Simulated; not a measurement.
# GeI2, r2SCAN: a self-consistent calculation at fixed positions

Program: an electronic-structure code (development build), plane waves with its own PAW datasets. The cell is strained, with displaced atoms. It was generated, and needn't be a real material.

## Input

Lengths are in Å, energies in eV and positions fractional. Keys for the starting density, mixing and convergence are left out.

```yaml
crystal:
  lattice:
    - [2.127581, 3.694626, -0.019823]
    - [-2.135085, 3.698958, -0.027898]
    - [0.013276, -0.045298, 7.030775]
  atoms:
    - { symbol: Ge, position: [0.023169, 0.017724, 0.009758] }
    - { symbol: I, position: [0.349285, 0.278754, 0.234534] }
    - { symbol: I, position: [0.704587, 0.649674, 0.767257] }
kpoints:
  mp_grid: { grid: [5, 5, 3], shift: [0.5, 0.0, 0.5] }
magnetization:
  spin_polarized: false
scf:
  occupations: { method: methfessel_paxton, width: 0.0326 }
  lower_state_search: "off"
hamiltonian:
  pseudopotentials: { kind: paw }
  xc: r2scan
basis:
  ecutwfc: 500
```

## Result

- Free energy: -19359.7048 eV per cell, -6453.2349 eV per atom (its zero depends on the PAW datasets)
- Energy extrapolated to zero smearing: -19359.7048 eV per cell
- Valence electrons: 48
- k-points at the start of the run: 38
- Spin: not polarised

Electrons near each atom are the smooth valence density's integral over a sphere (radii in Å: Ge 1.40, I 1.40). The spheres may overlap, only waves up to 11 Å⁻¹ are summed, and the values aren't ionic charges.

| Atom | Electrons |
|---|---|
| Ge 1 | 12.57 |
| I 2 | 15.12 |
| I 3 | 15.06 |

Long-wave Fourier components of the smooth valence density, as the integral over the cell of the density times exp(-iG·r), in electrons:

| h k l | d, Å | Re | Im |
|---|---|---|---|
| 0 0 1 | 7.030 | 15.8 | -0.77 |
| 1 1 0 | 3.697 | -5.15 | -3.51 |
| 0 1 0 | 3.696 | 1.43 | -3.20 |
| 1 0 0 | 3.690 | 0.26 | 0.21 |
| 0 0 2 | 3.515 | -12.0 | -1.01 |
| 1 1 -1 | 3.289 | -8.01 | -3.05 |
| 0 1 -1 | 3.285 | 28.5 | 3.89 |
| 1 0 -1 | 3.271 | 28.1 | -3.84 |
| 1 0 1 | 3.263 | -10.2 | 1.49 |
| 0 1 1 | 3.258 | -10.3 | -6.20 |
| 1 1 1 | 3.255 | 24.3 | -2.30 |
| 1 1 -2 | 2.564 | 17.0 | -0.59 |
| 0 1 -2 | 2.560 | 18.5 | 2.44 |
| 1 0 -2 | 2.549 | 19.2 | -1.86 |

This state isn't known to be the ground state.
